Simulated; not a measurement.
# YbOs2Si2, a composed functional: a self-consistent calculation at fixed positions

Program: an electronic-structure code (development build), plane waves with its own PAW datasets. The cell is strained, with displaced atoms. It was generated, and needn't be a real material.

## Input

Lengths are in Å, energies in eV and positions fractional. Keys for the starting density, mixing and convergence are left out.

```yaml
crystal:
  lattice:
    - [-0.044548, 4.064098, -0.023048]
    - [4.028739, -0.044548, -0.013423]
    - [2.007777, 2.036703, -4.737421]
  atoms:
    - { symbol: Yb, position: [0.010181, 0.040508, 0.998259] }
    - { symbol: Os, position: [0.686408, 0.187345, 0.536145] }
    - { symbol: Os, position: [0.251941, 0.787674, 0.496489] }
    - { symbol: Si, position: [0.408125, 0.364336, 0.235783] }
    - { symbol: Si, position: [0.681421, 0.621243, 0.7039] }
kpoints:
  mp_grid: { grid: [5, 5, 4], shift: [0.5, 0.0, 0.0] }
magnetization:
  spin_polarized: false
scf:
  occupations: { method: fermi_dirac, width: 0.0145 }
  lower_state_search: standard
hamiltonian:
  pseudopotentials: { kind: paw }
  xc: { exchange: r2scan, correlation: pbesol }
basis:
  ecutwfc: 500
```

## Result

- Free energy: -37921.4158 eV per cell, -7584.2832 eV per atom (its zero depends on the PAW datasets)
- Energy extrapolated to zero smearing: -37921.4144 eV per cell
- Valence electrons: 64
- k-points at the start of the run: 51
- Spin: not polarised

Electrons near each atom are the smooth valence density's integral over a sphere (radii in Å: Yb 1.40, Os 1.40, Si 1.40). The spheres may overlap, only waves up to 11 Å⁻¹ are summed, and the values aren't ionic charges.

| Atom | Electrons |
|---|---|
| Yb 1 | 22.16 |
| Os 2 | 15.62 |
| Os 3 | 15.61 |
| Si 4 | 4.31 |
| Si 5 | 5.07 |

Long-wave Fourier components of the smooth valence density, as its integral over the cell times exp(-iG·r), in electrons:

| h k l | d, Å | Re | Im |
|---|---|---|---|
| 0 0 1 | 4.719 | -5.37 | 2.73 |
| 1 0 1 | 3.748 | 17.7 | -0.60 |
| 1 0 0 | 3.716 | 11.6 | -1.40 |
| 0 1 1 | 3.714 | 11.4 | -4.91 |
| 0 1 0 | 3.696 | 22.2 | -4.21 |
| 1 -1 0 | 2.893 | 0.20 | 0.27 |
| 1 1 1 | 2.829 | 1.34 | -7.67 |
| 1 0 2 | 2.501 | 16.1 | -0.55 |
| 0 1 2 | 2.488 | 16.0 | -3.10 |
| 1 0 -1 | 2.474 | 19.7 | -0.10 |
| 0 1 -1 | 2.471 | 8.72 | -4.99 |
| 1 -1 1 | 2.470 | 28.1 | 3.17 |
| 1 -1 -1 | 2.463 | 28.1 | 5.79 |
| 1 1 2 | 2.441 | 27.2 | -3.19 |

This state isn't known to be the ground state.
